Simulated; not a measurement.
# Cd4Rb2Cl2Pd, PBE: a self-consistent calculation at fixed positions

Program: an electronic-structure code (development build), plane waves with its own PAW datasets. The cell is a known structure type with other elements put in, then strained and with its atoms displaced. It was generated, and needn't be a real material.

## Input

Lengths are in Å, energies in eV and positions fractional. Keys for the starting density, mixing and convergence are left out.

```yaml
crystal:
  lattice:
    - [-4.044229, 4.122701, 4.256248]
    - [4.018297, -4.07763, 4.19007]
    - [3.943155, 3.976556, -4.21424]
  atoms:
    - { symbol: Cd, position: [0.220004, 0.206664, 0.406265] }
    - { symbol: Cd, position: [0.221304, 0.801951, 0.034547] }
    - { symbol: Cd, position: [0.776306, 0.747061, 0.579256] }
    - { symbol: Cd, position: [0.754687, 0.190342, 0.993814] }
    - { symbol: Rb, position: [0.28556, 0.784864, 0.528699] }
    - { symbol: Rb, position: [0.767999, 0.298237, 0.498102] }
    - { symbol: Cl, position: [0.344331, 0.337925, 0.968933] }
    - { symbol: Cl, position: [0.68387, 0.664492, 0.017695] }
    - { symbol: Pd, position: [0.988916, 0.003028, 0.975355] }
kpoints:
  mp_grid: { grid: [3, 3, 3], shift: [0.5, 0.5, 0.0] }
magnetization:
  spin_polarized: false
scf:
  occupations: { method: fermi_dirac }
  lower_state_search: "off"
hamiltonian:
  pseudopotentials: { kind: paw }
  xc: pbe
basis:
  ecutwfc: 420
```

## Result

- Free energy: -48684.0259 eV per cell, -5409.3362 eV per atom (its zero depends on the PAW datasets)
- Energy extrapolated to zero smearing: -48683.9846 eV per cell
- Valence electrons: 130
- k-points at the start of the run: 14
- Spin: not polarised

Electrons near each atom are the smooth valence density's integral over a sphere (radii in Å: Cd 1.40, Rb 1.40, Cl 1.28, Pd 1.40). The spheres may overlap, only waves up to 11 Å⁻¹ are summed, and the values aren't ionic charges.

| Atom | Electrons |
|---|---|
| Cd 1 | 18.79 |
| Cd 2 | 18.75 |
| Cd 3 | 18.94 |
| Cd 4 | 18.78 |
| Rb 5 | 7.47 |
| Rb 6 | 7.49 |
| Cl 7 | 6.11 |
| Cl 8 | 6.12 |
| Pd 9 | 17.64 |

Long-wave Fourier components of the smooth valence density, as its integral over the cell times exp(-iG·r), in electrons:

| h k l | d, Å | Re | Im |
|---|---|---|---|
| 1 0 0 | 5.875 | 19.4 | 2.11 |
| 0 1 -1 | 5.815 | 32.0 | -0.41 |
| 1 0 -1 | 5.810 | 28.9 | 0.53 |
| 0 1 0 | 5.776 | 25.8 | 0.86 |
| 1 -1 0 | 5.749 | 17.4 | -7.15 |
| 0 0 1 | 5.606 | 18.4 | -0.39 |
| 1 1 -1 | 4.223 | 62.3 | 12.4 |
| 1 -1 1 | 4.048 | -21.8 | 6.63 |
| 1 -1 -1 | 3.980 | -18.9 | 1.13 |
| 2 0 -1 | 3.422 | 20.8 | -9.08 |
| 0 2 -1 | 3.385 | 21.1 | -2.89 |
| 1 1 0 | 3.378 | 17.9 | -4.44 |
| 1 1 -2 | 3.368 | 26.9 | 1.24 |
| 2 -1 0 | 3.362 | 1.60 | -0.22 |

This state isn't known to be the ground state.
